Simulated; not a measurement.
# HgSnCu2S4, r2SCAN: a self-consistent calculation at fixed positions

Program: an electronic-structure code (development build), plane waves with its own PAW datasets. The cell is strained, with displaced atoms. It was generated, and needn't be a real material.

## Input

Lengths are in Å, energies in eV and positions fractional. Keys for the starting density, mixing and convergence are left out.

```yaml
crystal:
  lattice:
    - [-0.016221, 5.539499, 0.057099]
    - [5.436996, -0.016221, 0.083612]
    - [2.62902, 2.706073, -5.081908]
  atoms:
    - { symbol: Hg, position: [0.000655, 0.006276, 0.980945] }
    - { symbol: Sn, position: [0.490802, 0.476089, 0.027353] }
    - { symbol: Cu, position: [0.238421, 0.781542, 0.485985] }
    - { symbol: Cu, position: [0.751198, 0.242589, 0.526896] }
    - { symbol: S, position: [0.609477, 0.641703, 0.233915] }
    - { symbol: S, position: [0.431977, 0.852046, 0.681001] }
    - { symbol: S, position: [0.121817, 0.133493, 0.260336] }
    - { symbol: S, position: [0.85125, 0.385966, 0.728592] }
kpoints:
  mp_grid: { grid: [4, 4, 4], shift: [0.0, 0.0, 0.0] }
magnetization:
  spin_polarized: false
scf:
  occupations: { method: fermi_dirac }
  lower_state_search: "off"
hamiltonian:
  pseudopotentials: { kind: paw }
  xc: r2scan
basis:
  ecutwfc: 500
```

## Result

- Free energy: -36753.2231 eV per cell, -4594.1529 eV per atom (its zero depends on the PAW datasets)
- Energy extrapolated to zero smearing: -36753.2209 eV per cell
- Valence electrons: 96
- k-points at the start of the run: 36
- Spin: not polarised

Electrons near each atom are the smooth valence density's integral over a sphere (radii in Å: Hg 1.40, Sn 1.40, Cu 1.40, S 1.32). The spheres may overlap, only waves up to 11 Å⁻¹ are summed, and the values aren't ionic charges.

| Atom | Electrons |
|---|---|
| Hg 1 | 18.72 |
| Sn 2 | 12.76 |
| Cu 3 | 19.02 |
| Cu 4 | 19.01 |
| S 5 | 5.68 |
| S 6 | 5.57 |
| S 7 | 5.67 |
| S 8 | 5.80 |

Long-wave Fourier components of the smooth valence density, as its integral over the cell times exp(-iG·r), in electrons:

| h k l | d, Å | Re | Im |
|---|---|---|---|
| 0 0 1 | 5.149 | -8.77 | 1.15 |
| 1 0 0 | 4.922 | 5.24 | 0.81 |
| 0 1 0 | 4.870 | 9.23 | -1.77 |
| 1 0 1 | 4.835 | -1.55 | 3.10 |
| 0 1 1 | 4.746 | 4.32 | -0.06 |
| 1 -1 0 | 3.892 | -6.59 | -1.82 |
| 1 1 1 | 3.867 | -7.70 | 5.77 |
| 1 1 0 | 3.149 | 50.4 | -11.6 |
| 1 -1 1 | 3.116 | 50.8 | -9.20 |
| 1 -1 -1 | 3.094 | 51.6 | 13.9 |
| 1 1 2 | 3.038 | 46.5 | 7.73 |
| 1 0 -1 | 2.946 | 8.72 | -2.21 |
| 0 1 -1 | 2.944 | -3.11 | -3.93 |
| 1 0 2 | 2.891 | 13.1 | 5.51 |

This state isn't known to be the ground state.
